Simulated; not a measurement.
# Sb2Mn2Na2, PBE: a self-consistent calculation at fixed positions

Program: an electronic-structure code (development build), plane waves with its own PAW datasets. The cell is a known structure type with other elements put in, at an estimated volume. It was generated, and needn't be a real material.

## Input

Lengths are in Å, energies in eV and positions fractional. Keys for the starting density, mixing and convergence are left out.

```yaml
crystal:
  lattice:
    - [4.364842, 0.0, 0.0]
    - [0.0, 4.364842, 0.0]
    - [0.0, 0.0, 7.344268]
  atoms:
    - { symbol: Sb, position: [0.0, 0.5, 0.213] }
    - { symbol: Sb, position: [0.5, 0.0, 0.787] }
    - { symbol: Mn, position: [0.0, 0.0, 0.0] }
    - { symbol: Mn, position: [0.5, 0.5, 0.0] }
    - { symbol: Na, position: [0.0, 0.5, 0.64] }
    - { symbol: Na, position: [0.5, 0.0, 0.36] }
kpoints:
  mp_grid: { grid: [4, 4, 3], shift: [0.5, 0.5, 0.5] }
magnetization:
  spin_polarized: false
scf:
  occupations: { method: methfessel_paxton, width: 0.0895 }
  lower_state_search: "off"
hamiltonian:
  pseudopotentials: { kind: paw }
  xc: pbe
basis:
  ecutwfc: 420
```

## Result

- Free energy: -23738.4866 eV per cell, -3956.4144 eV per atom (its zero depends on the PAW datasets)
- Energy extrapolated to zero smearing: -23738.4844 eV per cell
- Valence electrons: 78
- k-points at the start of the run: 6
- Spin: not polarised

Electrons near each atom are the smooth valence density's integral over a sphere (radii in Å: Sb 1.40, Mn 1.40, Na 1.40). The spheres may overlap, only waves up to 11 Å⁻¹ are summed, and the values aren't ionic charges.

| Atom | Electrons |
|---|---|
| Sb 1 | 13.23 |
| Sb 2 | 13.23 |
| Mn 3 | 14.31 |
| Mn 4 | 14.31 |
| Na 5 | 8.27 |
| Na 6 | 8.27 |

Long-wave Fourier components of the smooth valence density, as its integral over the cell times exp(-iG·r), in electrons:

| h k l | d, Å | Re | Im |
|---|---|---|---|
| 0 0 1 | 7.344 | 23.7 | 0.00 |
| 0 1 1 | 3.752 | 0.00 | 9.26 |
| 0 1 -1 | 3.752 | 0.00 | -9.26 |
| 1 0 1 | 3.752 | 0.00 | -9.26 |
| 1 0 -1 | 3.752 | 0.00 | 9.26 |
| 0 0 2 | 3.672 | 1.90 | 0.00 |
| 1 1 0 | 3.086 | -10.5 | 0.00 |
| 1 -1 0 | 3.086 | -10.5 | 0.00 |
| 1 1 1 | 2.845 | 24.5 | 0.00 |
| 1 1 -1 | 2.845 | 24.5 | 0.00 |
| 1 -1 1 | 2.845 | 24.5 | 0.00 |
| 1 -1 -1 | 2.845 | 24.5 | 0.00 |
| 0 1 2 | 2.810 | 0.00 | 20.1 |
| 0 1 -2 | 2.810 | 0.00 | -20.1 |

This state isn't known to be the ground state.
